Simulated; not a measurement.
# CaF6Pd, r2SCAN: a self-consistent calculation at fixed positions

Program: an electronic-structure code (development build), plane waves with its own PAW datasets. The cell is strained, with displaced atoms. It was generated, and needn't be a real material.

## Input

Lengths are in Å, energies in eV and positions fractional. Keys for the starting density, mixing and convergence are left out.

```yaml
crystal:
  lattice:
    - [2.54734, 4.371434, 0.052634]
    - [-2.571193, 4.385206, 0.012499]
    - [-2.525633, 1.50156, 4.768768]
  atoms:
    - { symbol: Ca, position: [0.475877, 0.001189, 0.47712] }
    - { symbol: F, position: [0.210847, 0.864274, 0.80376] }
    - { symbol: F, position: [0.928829, 0.410324, 0.79645] }
    - { symbol: F, position: [0.679541, 0.051132, 0.818192] }
    - { symbol: F, position: [0.771525, 0.153647, 0.146946] }
    - { symbol: F, position: [0.150353, 0.507784, 0.210446] }
    - { symbol: F, position: [0.336053, 0.93244, 0.159821] }
    - { symbol: Pd, position: [0.980021, 0.982541, 0.006043] }
kpoints:
  mp_grid: { grid: [4, 5, 4], shift: [0.5, 0.5, 0.0] }
magnetization:
  spin_polarized: false
scf:
  occupations: { method: fermi_dirac }
  lower_state_search: "off"
hamiltonian:
  pseudopotentials: { kind: paw }
  xc: r2scan
basis:
  ecutwfc: 500
```

## Result

- Free energy: -13660.4449 eV per cell, -1707.5556 eV per atom (its zero depends on the PAW datasets)
- Energy extrapolated to zero smearing: -13660.4449 eV per cell
- Valence electrons: 70
- k-points at the start of the run: 40
- Spin: not polarised

Electrons near each atom are the smooth valence density's integral over a sphere (radii in Å: Ca 1.40, F 0.96, Pd 1.40). The spheres may overlap, only waves up to 11 Å⁻¹ are summed, and the values aren't ionic charges.

| Atom | Electrons |
|---|---|
| Ca 1 | 8.65 |
| F 2 | 6.95 |
| F 3 | 6.81 |
| F 4 | 6.98 |
| F 5 | 7.39 |
| F 6 | 6.86 |
| F 7 | 6.82 |
| Pd 8 | 21.76 |

Long-wave Fourier components of the smooth valence density, as its integral over the cell times exp(-iG·r), in electrons:

| h k l | d, Å | Re | Im |
|---|---|---|---|
| 0 0 1 | 4.777 | 22.8 | -0.28 |
| 1 0 0 | 4.238 | 12.5 | -1.41 |
| 0 1 1 | 4.224 | 11.7 | 0.84 |
| 1 1 0 | 4.170 | 9.31 | 2.03 |
| 0 1 0 | 3.778 | 27.1 | -1.36 |
| 1 1 1 | 3.761 | 25.7 | 5.06 |
| 1 0 -1 | 3.720 | 26.2 | 0.00 |
| 1 0 1 | 2.809 | 10.8 | 5.56 |
| 0 1 2 | 2.777 | 13.3 | 0.91 |
| 1 1 -1 | 2.753 | 14.1 | 1.94 |
| 1 -1 -1 | 2.559 | 1.67 | 3.46 |
| 1 2 1 | 2.542 | -0.84 | 1.43 |
| 2 1 0 | 2.529 | 4.21 | 4.80 |
| 1 1 2 | 2.415 | 5.16 | -2.13 |

This state isn't known to be the ground state.
